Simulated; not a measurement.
# F2Cd, r2SCAN: a self-consistent calculation at fixed positions

Program: an electronic-structure code (development build), plane waves with its own PAW datasets. The cell is a crystal's, with a point defect. It was generated, and needn't be a real material.

## Input

Lengths are in Å, energies in eV and positions fractional. Keys for the starting density, mixing and convergence are left out.

```yaml
crystal:
  lattice:
    - [0.097582, 2.537133, 2.653121]
    - [2.659121, -0.042708, 2.79341]
    - [2.638549, 2.656851, -0.022136]
  atoms:
    - { symbol: F, position: [0.993091, 0.008068, 0.007034] }
    - { symbol: Cd, position: [0.241021, 0.244771, 0.260744] }
    - { symbol: F, position: [0.735857, 0.741108, 0.75862] }
kpoints:
  mp_grid: { grid: [6, 6, 6], shift: [0.5, 0.5, 0.0] }
magnetization:
  spin_polarized: false
scf:
  occupations: { method: gaussian, width: 0.0777 }
  lower_state_search: "off"
hamiltonian:
  pseudopotentials: { kind: paw }
  xc: r2scan
basis:
  ecutwfc: 500
```

## Result

- Free energy: -9887.7224 eV per cell, -3295.9075 eV per atom (its zero depends on the PAW datasets)
- Energy extrapolated to zero smearing: -9887.7224 eV per cell
- Valence electrons: 34
- k-points at the start of the run: 108
- Spin: not polarised

Electrons near each atom are the smooth valence density's integral over a sphere (radii in Å: F 0.96, Cd 1.40). The spheres may overlap, only waves up to 11 Å⁻¹ are summed, and the values aren't ionic charges.

| Atom | Electrons |
|---|---|
| F 1 | 6.76 |
| Cd 2 | 18.43 |
| F 3 | 6.71 |

Long-wave Fourier components of the smooth valence density, as its integral over the cell times exp(-iG·r), in electrons:

| h k l | d, Å | Re | Im |
|---|---|---|---|
| 0 1 0 | 3.131 | 5.79 | -8.40 |
| 0 0 1 | 3.104 | 5.02 | -8.29 |
| 1 1 1 | 3.071 | 5.82 | 7.75 |
| 1 0 0 | 2.922 | 5.74 | -7.50 |
| 1 1 0 | 2.728 | -12.5 | -1.90 |
| 1 0 1 | 2.614 | -12.2 | -0.03 |
| 0 1 1 | 2.597 | -12.2 | -0.08 |
| 0 1 -1 | 1.948 | 16.8 | 1.31 |
| 1 2 1 | 1.926 | 16.5 | 0.65 |
| 1 1 2 | 1.872 | 16.0 | -0.61 |
| 1 0 -1 | 1.840 | 15.5 | 1.88 |
| 2 1 1 | 1.832 | 15.5 | 1.27 |
| 1 -1 0 | 1.814 | 15.3 | 0.66 |
| 1 2 0 | 1.677 | 2.92 | 3.97 |

This state isn't known to be the ground state.
